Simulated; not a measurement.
# Rh9La3, r2SCAN: a self-consistent calculation at fixed positions

Program: an electronic-structure code (development build), plane waves with its own PAW datasets. The cell matches entry 1539391 of the Crystallography Open Database, at 1.024 times its volume per atom.

## Input

Lengths are in Å, energies in eV and positions fractional. Keys for the starting density, mixing and convergence are left out.

```yaml
crystal:
  lattice:
    - [2.68434896, 1.5498058, 8.89070891]
    - [-2.68434896, 1.5498058, 8.89070891]
    - [0.0, -3.09962167, 8.89070891]
  atoms:
    - { symbol: Rh, position: [0.5831, 0.0825, 0.5831] }
    - { symbol: Rh, position: [0.5831, 0.5831, 0.0825] }
    - { symbol: Rh, position: [0.0825, 0.5831, 0.5831] }
    - { symbol: Rh, position: [0.4169, 0.9175, 0.4169] }
    - { symbol: Rh, position: [0.9175, 0.4169, 0.4169] }
    - { symbol: Rh, position: [0.4169, 0.4169, 0.9175] }
    - { symbol: La, position: [0.1414, 0.1414, 0.1414] }
    - { symbol: La, position: [0.8586, 0.8586, 0.8586] }
    - { symbol: Rh, position: [0.5, 0.5, 0.5] }
    - { symbol: Rh, position: [0.3336, 0.3336, 0.3336] }
    - { symbol: Rh, position: [0.6664, 0.6664, 0.6664] }
    - { symbol: La, position: [0.0, 0.0, 0.0] }
kpoints:
  mp_grid: { grid: [4, 4, 4], shift: [0.5, 0.5, 0.5] }
magnetization:
  spin_polarized: false
scf:
  occupations: { method: fermi_dirac, width: 0.0211 }
  lower_state_search: "off"
hamiltonian:
  pseudopotentials: { kind: paw }
  xc: r2scan
basis:
  ecutwfc: 500
```

## Result

- Free energy: -76537.7797 eV per cell, -6378.1483 eV per atom (its zero depends on the PAW datasets)
- Energy extrapolated to zero smearing: -76537.7749 eV per cell
- Valence electrons: 186
- k-points at the start of the run: 10
- Spin: not polarised

Electrons near each atom are the smooth valence density's integral over a sphere (radii in Å: Rh 1.40, La 1.40). The spheres may overlap, only waves up to 11 Å⁻¹ are summed, and the values aren't ionic charges.

| Atom | Electrons |
|---|---|
| Rh 1 | 16.35 |
| Rh 2 | 16.35 |
| Rh 3 | 16.35 |
| Rh 4 | 16.35 |
| Rh 5 | 16.35 |
| Rh 6 | 16.35 |
| La 7 | 8.32 |
| La 8 | 8.32 |
| Rh 9 | 16.36 |
| Rh 10 | 16.27 |
| Rh 11 | 16.27 |
| La 12 | 8.19 |

Long-wave Fourier components of the smooth valence density, as its integral over the cell times exp(-iG·r), in electrons:

| h k l | d, Å | Re | Im |
|---|---|---|---|
| 1 1 1 | 8.891 | 9.33 | 0.00 |
| 1 0 0 | 4.580 | -36.2 | 0.00 |
| 0 1 0 | 4.580 | -36.2 | 0.00 |
| 0 0 1 | 4.580 | -36.2 | 0.00 |
| 2 2 2 | 4.445 | -26.6 | 0.00 |
| 1 0 1 | 4.390 | -9.90 | 0.00 |
| 0 1 1 | 4.390 | -9.90 | 0.00 |
| 1 1 0 | 4.390 | -9.90 | 0.00 |
| 2 1 1 | 3.814 | 7.71 | 0.00 |
| 1 1 2 | 3.814 | 7.71 | 0.00 |
| 1 2 1 | 3.814 | 7.71 | 0.00 |
| 2 1 2 | 3.505 | -1.01 | 0.00 |
| 1 2 2 | 3.505 | -1.01 | 0.00 |
| 2 2 1 | 3.505 | -1.01 | 0.00 |

This state isn't known to be the ground state.
